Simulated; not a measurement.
# Se6Tl6B2, PBE: a self-consistent calculation at fixed positions

Program: an electronic-structure code (development build), plane waves with its own PAW datasets. The cell is strained, with displaced atoms. It was generated, and needn't be a real material.

## Input

Lengths are in Å, energies in eV and positions fractional. Keys for the starting density, mixing and convergence are left out.

```yaml
crystal:
  lattice:
    - [5.416919, 0.002636, 0.006836]
    - [0.004799, 10.030601, -0.063689]
    - [-0.875446, -0.043263, 6.756199]
  atoms:
    - { symbol: Se, position: [0.684869, 0.247691, 0.446134] }
    - { symbol: Se, position: [0.299001, 0.753895, 0.528677] }
    - { symbol: Se, position: [0.258794, 0.086, 0.168801] }
    - { symbol: Se, position: [0.749143, 0.5804, 0.826849] }
    - { symbol: Se, position: [0.754705, 0.917194, 0.836086] }
    - { symbol: Se, position: [0.253151, 0.412778, 0.171345] }
    - { symbol: Tl, position: [0.741656, 0.551628, 0.330983] }
    - { symbol: Tl, position: [0.26637, 0.052088, 0.67066] }
    - { symbol: Tl, position: [0.265077, 0.435404, 0.666584] }
    - { symbol: Tl, position: [0.737516, 0.941715, 0.339566] }
    - { symbol: Tl, position: [0.798595, 0.254483, 0.98308] }
    - { symbol: Tl, position: [0.191153, 0.743924, 0.01625] }
    - { symbol: B, position: [0.41242, 0.246509, 0.24799] }
    - { symbol: B, position: [0.615364, 0.745165, 0.755607] }
kpoints:
  mp_grid: { grid: [4, 2, 3], shift: [0.0, 0.0, 0.5] }
magnetization:
  spin_polarized: false
scf:
  occupations: { method: fermi_dirac }
  lower_state_search: "off"
hamiltonian:
  pseudopotentials: { kind: paw }
  xc: pbe
basis:
  ecutwfc: 420
```

## Result

- Free energy: -101794.7002 eV per cell, -7271.0500 eV per atom (its zero depends on the PAW datasets)
- Energy extrapolated to zero smearing: -101794.6979 eV per cell
- Valence electrons: 180
- k-points at the start of the run: 14
- Spin: not polarised

Electrons near each atom are the smooth valence density's integral over a sphere (radii in Å: Se 1.40, Tl 1.40, B 1.15). The spheres may overlap, only waves up to 11 Å⁻¹ are summed, and the values aren't ionic charges.

| Atom | Electrons |
|---|---|
| Se 1 | 15.22 |
| Se 2 | 14.97 |
| Se 3 | 15.24 |
| Se 4 | 15.24 |
| Se 5 | 15.16 |
| Se 6 | 15.18 |
| Tl 7 | 11.17 |
| Tl 8 | 11.17 |
| Tl 9 | 11.16 |
| Tl 10 | 11.17 |
| Tl 11 | 11.18 |
| Tl 12 | 11.17 |
| B 13 | 3.34 |
| B 14 | 3.03 |

Long-wave Fourier components of the smooth valence density, as its integral over the cell times exp(-iG·r), in electrons:

| h k l | d, Å | Re | Im |
|---|---|---|---|
| 0 1 0 | 10.030 | -0.09 | -1.31 |
| 0 0 1 | 6.757 | 0.14 | -2.12 |
| 0 1 -1 | 5.637 | 21.3 | -1.03 |
| 0 1 1 | 5.571 | -22.8 | -0.47 |
| 1 0 0 | 5.373 | -10.8 | 0.05 |
| 0 2 0 | 5.015 | 5.48 | 1.97 |
| 1 -1 0 | 4.737 | -1.06 | -3.72 |
| 1 1 0 | 4.735 | -0.38 | 2.37 |
| 1 0 -1 | 4.493 | 28.0 | -0.82 |
| 1 1 -1 | 4.113 | -18.6 | 0.68 |
| 1 -1 -1 | 4.088 | 17.7 | -2.01 |
| 0 2 -1 | 4.052 | 6.14 | -3.89 |
| 0 2 1 | 4.003 | 5.17 | 1.68 |
| 1 0 1 | 3.967 | 3.44 | 2.65 |

This state isn't known to be the ground state.
